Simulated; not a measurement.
# V4Cl12, PBE: a self-consistent calculation at fixed positions

Program: an electronic-structure code (development build), plane waves with its own PAW datasets. The cell is a crystal's, with a point defect. It was generated, and needn't be a real material.

## Input

Lengths are in Å, energies in eV and positions fractional. Keys for the starting density, mixing and convergence are left out.

```yaml
crystal:
  lattice:
    - [3.918817, 6.505119, -0.231545]
    - [-3.602389, 6.322429, 0.041551]
    - [-0.309971, -0.124504, 7.795991]
  atoms:
    - { symbol: V, position: [0.335887, 0.319886, 0.1282] }
    - { symbol: V, position: [0.340096, 0.317379, 0.631876] }
    - { symbol: V, position: [0.666499, 0.690671, 0.369946] }
    - { symbol: Cl, position: [0.675891, 0.663189, 0.871327] }
    - { symbol: Cl, position: [0.366636, 0.941474, 0.109749] }
    - { symbol: Cl, position: [0.386838, 0.932088, 0.610679] }
    - { symbol: Cl, position: [0.102095, 0.287588, 0.355214] }
    - { symbol: Cl, position: [0.091792, 0.282098, 0.887827] }
    - { symbol: Cl, position: [0.699886, 0.369418, 0.128145] }
    - { symbol: Cl, position: [0.684386, 0.394183, 0.609678] }
    - { symbol: Cl, position: [0.63286, 0.081159, 0.355467] }
    - { symbol: Cl, position: [0.609421, 0.089473, 0.862878] }
    - { symbol: V, position: [0.889869, 0.724555, 0.118804] }
    - { symbol: Cl, position: [0.911537, 0.68789, 0.62535] }
    - { symbol: Cl, position: [0.29802, 0.619007, 0.389898] }
    - { symbol: Cl, position: [0.291832, 0.621101, 0.883696] }
kpoints:
  mp_grid: { grid: [3, 3, 3], shift: [0.5, 0.0, 0.0] }
magnetization:
  spin_polarized: false
scf:
  occupations: { method: fermi_dirac }
  lower_state_search: "off"
hamiltonian:
  pseudopotentials: { kind: paw }
  xc: pbe
basis:
  ecutwfc: 420
```

## Result

- Free energy: -24605.6724 eV per cell, -1537.8545 eV per atom (its zero depends on the PAW datasets)
- Energy extrapolated to zero smearing: -24605.2671 eV per cell
- Valence electrons: 136
- k-points at the start of the run: 14
- Spin: not polarised

Electrons near each atom are the smooth valence density's integral over a sphere (radii in Å: V 1.40, Cl 1.28). The spheres may overlap, only waves up to 11 Å⁻¹ are summed, and the values aren't ionic charges.

| Atom | Electrons |
|---|---|
| V 1 | 11.48 |
| V 2 | 11.40 |
| V 3 | 11.47 |
| Cl 4 | 6.06 |
| Cl 5 | 6.10 |
| Cl 6 | 6.10 |
| Cl 7 | 6.08 |
| Cl 8 | 6.08 |
| Cl 9 | 6.07 |
| Cl 10 | 6.09 |
| Cl 11 | 6.11 |
| Cl 12 | 6.14 |
| V 13 | 11.43 |
| Cl 14 | 6.09 |
| Cl 15 | 6.09 |
| Cl 16 | 6.08 |

Long-wave Fourier components of the smooth valence density, as the integral over the cell of the density times exp(-iG·r), in electrons:

| h k l | d, Å | Re | Im |
|---|---|---|---|
| 0 0 1 | 7.777 | 1.20 | -8.74 |
| 1 0 0 | 6.609 | -21.7 | -0.97 |
| 1 1 0 | 6.406 | -31.9 | 8.86 |
| 0 1 0 | 6.342 | -19.6 | -1.24 |
| 1 0 -1 | 5.249 | -0.15 | 0.20 |
| 0 1 1 | 5.039 | 7.47 | -0.73 |
| 1 1 -1 | 5.014 | -0.64 | 0.00 |
| 1 1 1 | 4.878 | -2.05 | 9.81 |
| 1 0 1 | 4.847 | 11.9 | -2.89 |
| 0 1 -1 | 4.800 | -4.24 | -1.57 |
| 0 0 2 | 3.889 | 0.22 | -9.97 |
| 2 1 0 | 3.789 | 5.49 | -1.16 |
| 1 -1 0 | 3.749 | 16.7 | -7.12 |
| 1 2 0 | 3.638 | 6.48 | -5.73 |

This state isn't known to be the ground state.
